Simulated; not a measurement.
# VCl2, HSE06: a self-consistent calculation at fixed positions

Program: an electronic-structure code (development build), plane waves with its own PAW datasets. The cell is a known structure type with other elements put in, at an estimated volume. It was generated, and needn't be a real material.

## Input

Lengths are in Å, energies in eV and positions fractional. Keys for the starting density, mixing and convergence are left out.

```yaml
crystal:
  lattice:
    - [1.8120396, 3.13854126, 0.0]
    - [-1.8120396, 3.13854126, 0.0]
    - [0.0, -2.09236084, 5.84642035]
  atoms:
    - { symbol: V, position: [0.0, 0.0, 0.0], spin: 2.0 }
    - { symbol: Cl, position: [0.58793, 0.58794, 0.7638], spin: 0.0 }
    - { symbol: Cl, position: [0.41207, 0.41206, 0.2362], spin: 0.0 }
kpoints:
  mp_grid: { grid: [4, 4, 2], shift: [0, 0, 0] }
magnetization:
  spin_polarized: true
scf:
  occupations: { method: methfessel_paxton, width: 0.058 }
hamiltonian:
  pseudopotentials: { kind: paw }
  xc: hse06
basis:
  ecutwfc: 420
```

## Result

The hybrid ran on the mesh above. Its free energy and density were then corrected to a 6×6×3 mesh, by adding the change that a PBE run showed between the two meshes.

- Free energy: -5076.5061 eV per cell, -1692.1687 eV per atom (its zero depends on the PAW datasets)
- Valence electrons: 27
- k-points at the start of the run: 14
- Spin: collinear
- Total spin moment of the cell: about 3.0 μB

Electrons near each atom are the smooth valence density's integral over a sphere (radii in Å: V 1.40, Cl 1.28). The spheres may overlap, only waves up to 11 Å⁻¹ are summed, and the values aren't ionic charges. The spin moments are the program's own, from other spheres that don't overlap.

| Atom | Electrons | Spin moment, μB |
|---|---|---|
| V 1 | 11.93 | 2.53 |
| Cl 2 | 6.31 | 0.00 |
| Cl 3 | 6.31 | 0.00 |

Long-wave Fourier components of the smooth valence density, as the integral over the cell of the density times exp(-iG·r), in electrons:

| h k l | d, Å | Re | Im |
|---|---|---|---|
| 0 0 1 | 5.846 | 12.2 | 0.00 |
| 0 1 0 | 3.090 | 2.29 | 0.00 |
| 1 0 0 | 3.090 | 2.29 | 0.00 |
| 1 1 -1 | 3.090 | 2.29 | 0.00 |
| 0 1 -1 | 2.955 | 11.3 | 0.00 |
| 1 0 -1 | 2.955 | 11.3 | 0.00 |
| 1 1 0 | 2.955 | 11.3 | 0.00 |
| 0 0 2 | 2.923 | 1.61 | 0.00 |
| 0 1 1 | 2.552 | 4.15 | 0.00 |
| 1 0 1 | 2.552 | 4.15 | 0.00 |
| 1 1 -2 | 2.552 | 4.15 | 0.00 |
| 0 1 -2 | 2.339 | 11.0 | 0.00 |
| 1 0 -2 | 2.339 | 11.0 | 0.00 |
| 1 1 1 | 2.339 | 11.0 | 0.00 |

This state isn't known to be the ground state. The atoms' spin moments are those before the correction to the finer mesh.
